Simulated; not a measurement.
# BaTiO3, a composed functional: a self-consistent calculation at fixed positions

Program: an electronic-structure code (development build), plane waves with its own PAW datasets. The cell matches entry 9016084 of the Crystallography Open Database, at 1.036 times its volume per atom.

## Input

Lengths are in Å, energies in eV and positions fractional. Keys for the starting density, mixing and convergence are left out.

```yaml
crystal:
  lattice:
    - [-4.03086814, 0.0, 0.0]
    - [0.0, -2.87035327, 2.87920598]
    - [0.0, 2.87035327, 2.87920598]
  atoms:
    - { symbol: Ba, position: [0.0, 0.0, 0.0] }
    - { symbol: Ti, position: [0.5, 0.5079, 0.5079], spin: 1.0 }
    - { symbol: O, position: [0.0, 0.4921, 0.4921] }
    - { symbol: O, position: [0.5, 0.99371, 0.50251] }
    - { symbol: O, position: [0.5, 0.50251, 0.99371] }
kpoints:
  mp_grid: { grid: [3, 3, 3], shift: [0, 0, 0] }
magnetization:
  spin_polarized: true
scf:
  occupations: { method: fermi_dirac }
hamiltonian:
  pseudopotentials: { kind: paw }
  xc: { preset: r2scan0, exx: 0.383 }
basis:
  ecutwfc: 500
```

## Result

The hybrid ran on the mesh above. Its free energy and density were then corrected to a 5×5×5 mesh, by adding the change that an r2SCAN run showed between the two meshes.

- Free energy: -10180.1211 eV per cell, -2036.0242 eV per atom (its zero depends on the PAW datasets)
- Valence electrons: 40
- k-points at the start of the run: 8
- Spin: collinear, with every site's spin moment under 0.01 μB

Electrons near each atom are the smooth valence density's integral over a sphere (radii in Å: Ba 1.40, Ti 1.40, O 0.95). The spheres may overlap, only waves up to 11 Å⁻¹ are summed, and the values aren't ionic charges.

| Atom | Electrons |
|---|---|
| Ba 1 | 7.38 |
| Ti 2 | 11.32 |
| O 3 | 5.76 |
| O 4 | 5.76 |
| O 5 | 5.76 |

Long-wave Fourier components of the smooth valence density, as its integral over the cell times exp(-iG·r), in electrons:

| h k l | d, Å | Re | Im |
|---|---|---|---|
| 0 0 1 | 4.066 | -8.44 | 0.47 |
| 0 1 0 | 4.066 | -8.44 | 0.47 |
| 1 0 0 | 4.031 | -8.45 | 0.00 |
| 0 1 1 | 2.879 | 5.40 | -0.47 |
| 0 1 -1 | 2.870 | 5.44 | 0.00 |
| 1 0 1 | 2.862 | 5.41 | -0.81 |
| 1 0 -1 | 2.862 | 5.41 | 0.81 |
| 1 1 0 | 2.862 | 5.41 | -0.81 |
| 1 -1 0 | 2.862 | 5.41 | 0.81 |
| 1 1 1 | 2.343 | 7.43 | 1.13 |
| 1 -1 -1 | 2.343 | 7.43 | -1.13 |
| 1 1 -1 | 2.338 | 7.38 | 0.00 |
| 1 -1 1 | 2.338 | 7.38 | 0.00 |
| 0 0 2 | 2.033 | 15.1 | 0.00 |

This state isn't known to be the ground state. A hybrid can settle in a wrong state on a partly filled d or f shell, so these values are doubtful.
